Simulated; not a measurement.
# KS2Fe, PBEsol with spin-orbit coupling: a self-consistent calculation at fixed positions

Program: an electronic-structure code (development build), plane waves with its own PAW datasets. The cell is a known structure type with other elements put in, at an estimated volume. It was generated, and needn't be a real material.

## Input

Lengths are in Å, energies in eV and positions fractional. Keys for the starting density, mixing and convergence are left out.

```yaml
crystal:
  lattice:
    - [3.35115514, 0.0, 0.0]
    - [-1.67557806, 2.90219776, 0.0]
    - [-1.67557806, 0.96739893, 6.56535753]
  atoms:
    - { symbol: K, position: [0.0, 0.0, 0.0] }
    - { symbol: S, position: [0.2241, 0.7759, 0.6723] }
    - { symbol: S, position: [0.7759, 0.2241, 0.3277] }
    - { symbol: Fe, position: [0.5, 0.5, 0.5], spin: 4, spin_axis: [1.0, 0.0, 0.0] }
kpoints:
  mp_grid: { grid: [6, 6, 3], shift: [0.0, 0.0, 0.5] }
magnetization:
  noncollinear: true
  spin_orbit: true
scf:
  occupations: { method: gaussian, width: 0.0295 }
hamiltonian:
  pseudopotentials: { kind: paw_fr }
  xc: pbesol
basis:
  ecutwfc: 420
```

## Result

- Free energy: -7737.4091 eV per cell, -1934.3523 eV per atom (its zero depends on the PAW datasets)
- Energy extrapolated to zero smearing: -7737.4082 eV per cell
- Valence electrons: 37
- k-points at the start of the run: 56
- Spin: spinor wavefunctions
- Total spin moment of the cell: about (0.1, 0.0, 1.0) μB

Electrons near each atom are the smooth valence density's integral over a sphere (radii in Å: K 1.40, S 1.32, Fe 1.40). The spheres may overlap, only waves up to 11 Å⁻¹ are summed, and the values aren't ionic charges. The spin moments are the program's own, under a smooth weight round each atom that overlaps its neighbours', so an atom can show some of a neighbour's spin and they needn't add up to the total.

| Atom | Electrons | Spin moment (x, y, z), μB |
|---|---|---|
| K 1 | 8.02 | 0.00, 0.00, 0.00 |
| S 2 | 5.59 | 0.00, 0.00, 0.05 |
| S 3 | 5.59 | 0.00, 0.00, 0.05 |
| Fe 4 | 16.51 | 0.04, -0.02, 0.89 |

Long-wave Fourier components of the smooth valence density, as the integral over the cell of the density times exp(-iG·r), in electrons:

| h k l | d, Å | Re | Im |
|---|---|---|---|
| 0 0 1 | 6.565 | -11.8 | 0.00 |
| 0 0 2 | 3.283 | 13.9 | 0.00 |
| 0 1 0 | 2.871 | -5.56 | 0.00 |
| 1 0 0 | 2.871 | -5.56 | 0.00 |
| 1 -1 -1 | 2.871 | -5.56 | 0.00 |
| 0 1 1 | 2.784 | 11.3 | 0.00 |
| 1 -1 0 | 2.784 | 11.3 | 0.00 |
| 1 0 -1 | 2.784 | 11.3 | 0.00 |
| 0 1 -1 | 2.500 | 17.2 | 0.00 |
| 1 0 1 | 2.500 | 17.2 | 0.00 |
| 1 -1 -2 | 2.500 | 17.2 | 0.00 |
| 0 1 2 | 2.337 | -3.74 | 0.00 |
| 1 0 -2 | 2.337 | -3.74 | 0.00 |
| 1 -1 1 | 2.337 | -3.74 | 0.00 |

This state isn't known to be the ground state.
